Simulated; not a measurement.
# CrO2Cu, PBE0: a self-consistent calculation at fixed positions

Program: an electronic-structure code (development build), plane waves with its own PAW datasets. The cell is a known structure type with other elements put in, at an estimated volume. It was generated, and needn't be a real material.

## Input

Lengths are in Å, energies in eV and positions fractional. Keys for the starting density, mixing and convergence are left out.

```yaml
crystal:
  lattice:
    - [0.0, -1.449696, 2.410261]
    - [0.682821, -1.278809, -2.410261]
    - [5.110028, 1.278809, 2.410261]
  atoms:
    - { symbol: Cr, position: [0.5, 0.5, 0.5], spin: 3.0 }
    - { symbol: O, position: [0.88, 0.12, 0.36], spin: 0.0 }
    - { symbol: O, position: [0.12, 0.88, 0.64], spin: 0.0 }
    - { symbol: Cu, position: [0.0, 0.0, 0.0], spin: 1.0 }
kpoints:
  mp_grid: { grid: [7, 7, 3], shift: [0, 0, 0] }
magnetization:
  spin_polarized: true
scf:
  occupations: { method: fermi_dirac }
hamiltonian:
  pseudopotentials: { kind: paw }
  xc: pbe0
basis:
  ecutwfc: 420
```

## Result

- Free energy: -11135.1716 eV per cell, -2783.7929 eV per atom (its zero depends on the PAW datasets)
- Energy extrapolated to zero smearing: -11135.1716 eV per cell
- Valence electrons: 45
- k-points at the start of the run: 44
- Spin: collinear
- Total spin moment of the cell: about 3.0 μB

Electrons near each atom are the smooth valence density's integral over a sphere (radii in Å: Cr 1.40, O 0.95, Cu 1.40). The spheres may overlap, only waves up to 11 Å⁻¹ are summed, and the values aren't ionic charges. The spin moments are the program's own, from other spheres that don't overlap.

| Atom | Electrons | Spin moment, μB |
|---|---|---|
| Cr 1 | 16.38 | 2.21 |
| O 2 | 6.02 | 0.03 |
| O 3 | 6.02 | 0.03 |
| Cu 4 | 18.49 | 0.03 |

Long-wave Fourier components of the smooth valence density, as its integral over the cell times exp(-iG·r), in electrons:

| h k l | d, Å | Re | Im |
|---|---|---|---|
| 0 0 1 | 5.561 | -1.87 | 0.00 |
| 0 0 2 | 2.780 | 21.4 | 0.00 |
| 1 -1 1 | 2.410 | 10.6 | 0.00 |
| 0 1 0 | 2.410 | 10.6 | 0.00 |
| 1 0 0 | 2.410 | 10.6 | 0.00 |
| 0 1 -1 | 2.338 | 21.0 | 0.00 |
| 1 -1 0 | 2.338 | 21.0 | 0.00 |
| 1 0 1 | 2.338 | 21.0 | 0.00 |
| 0 1 1 | 2.103 | 12.4 | 0.00 |
| 1 -1 2 | 2.103 | 12.4 | 0.00 |
| 1 0 -1 | 2.103 | 12.4 | 0.00 |
| 1 -1 -1 | 1.967 | -0.08 | 0.00 |
| 0 1 -2 | 1.967 | -0.08 | 0.00 |
| 1 0 2 | 1.967 | -0.08 | 0.00 |

This state isn't known to be the ground state. A hybrid can settle in a wrong state on a partly filled d or f shell, so these values are doubtful.
